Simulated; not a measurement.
# TeF2, a composed functional: a self-consistent calculation at fixed positions

Program: an electronic-structure code (development build), plane waves with its own PAW datasets. The cell is a known structure type with other elements put in, at an estimated volume. It was generated, and needn't be a real material.

## Input

Lengths are in Å, energies in eV and positions fractional. Keys for the starting density, mixing and convergence are left out.

```yaml
crystal:
  lattice:
    - [0.0, 2.898591, 2.898591]
    - [2.898591, 0.0, 2.898591]
    - [2.898591, 2.898591, 0.0]
  atoms:
    - { symbol: Te, position: [0.0, 0.0, 0.0] }
    - { symbol: F, position: [0.25, 0.25, 0.25] }
    - { symbol: F, position: [0.75, 0.75, 0.75] }
kpoints:
  mp_grid: { grid: [5, 5, 5], shift: [0.0, 0.0, 0.0] }
magnetization:
  spin_polarized: false
scf:
  occupations: { method: fermi_dirac, width: 0.0342 }
  lower_state_search: "off"
hamiltonian:
  pseudopotentials: { kind: paw }
  xc: { exchange: { rpbe: 0.39, b88: 0.61 }, correlation: pbe }
basis:
  ecutwfc: 420
```

## Result

- Free energy: -8613.4331 eV per cell, -2871.1444 eV per atom (its zero depends on the PAW datasets)
- Energy extrapolated to zero smearing: -8613.4311 eV per cell
- Valence electrons: 30
- k-points at the start of the run: 10
- Spin: not polarised

Electrons near each atom are the smooth valence density's integral over a sphere (radii in Å: Te 1.40, F 0.96). The spheres may overlap, only waves up to 11 Å⁻¹ are summed, and the values aren't ionic charges.

| Atom | Electrons |
|---|---|
| Te 1 | 13.64 |
| F 2 | 6.63 |
| F 3 | 6.63 |

Long-wave Fourier components of the smooth valence density, as its integral over the cell times exp(-iG·r), in electrons:

| h k l | d, Å | Re | Im |
|---|---|---|---|
| 0 0 1 | 3.347 | 10.1 | 0.00 |
| 0 1 0 | 3.347 | 10.1 | 0.00 |
| 1 0 0 | 3.347 | 10.1 | 0.00 |
| 1 1 1 | 3.347 | 10.1 | 0.00 |
| 0 1 1 | 2.899 | -1.70 | 0.00 |
| 1 0 1 | 2.899 | -1.70 | 0.00 |
| 1 1 0 | 2.899 | -1.70 | 0.00 |
| 0 1 -1 | 2.050 | 14.4 | 0.00 |
| 1 0 -1 | 2.050 | 14.4 | 0.00 |
| 1 1 2 | 2.050 | 14.4 | 0.00 |
| 1 2 1 | 2.050 | 14.4 | 0.00 |
| 1 -1 0 | 2.050 | 14.4 | 0.00 |
| 2 1 1 | 2.050 | 14.4 | 0.00 |
| 0 1 2 | 1.748 | 5.00 | 0.00 |

This state isn't known to be the ground state.
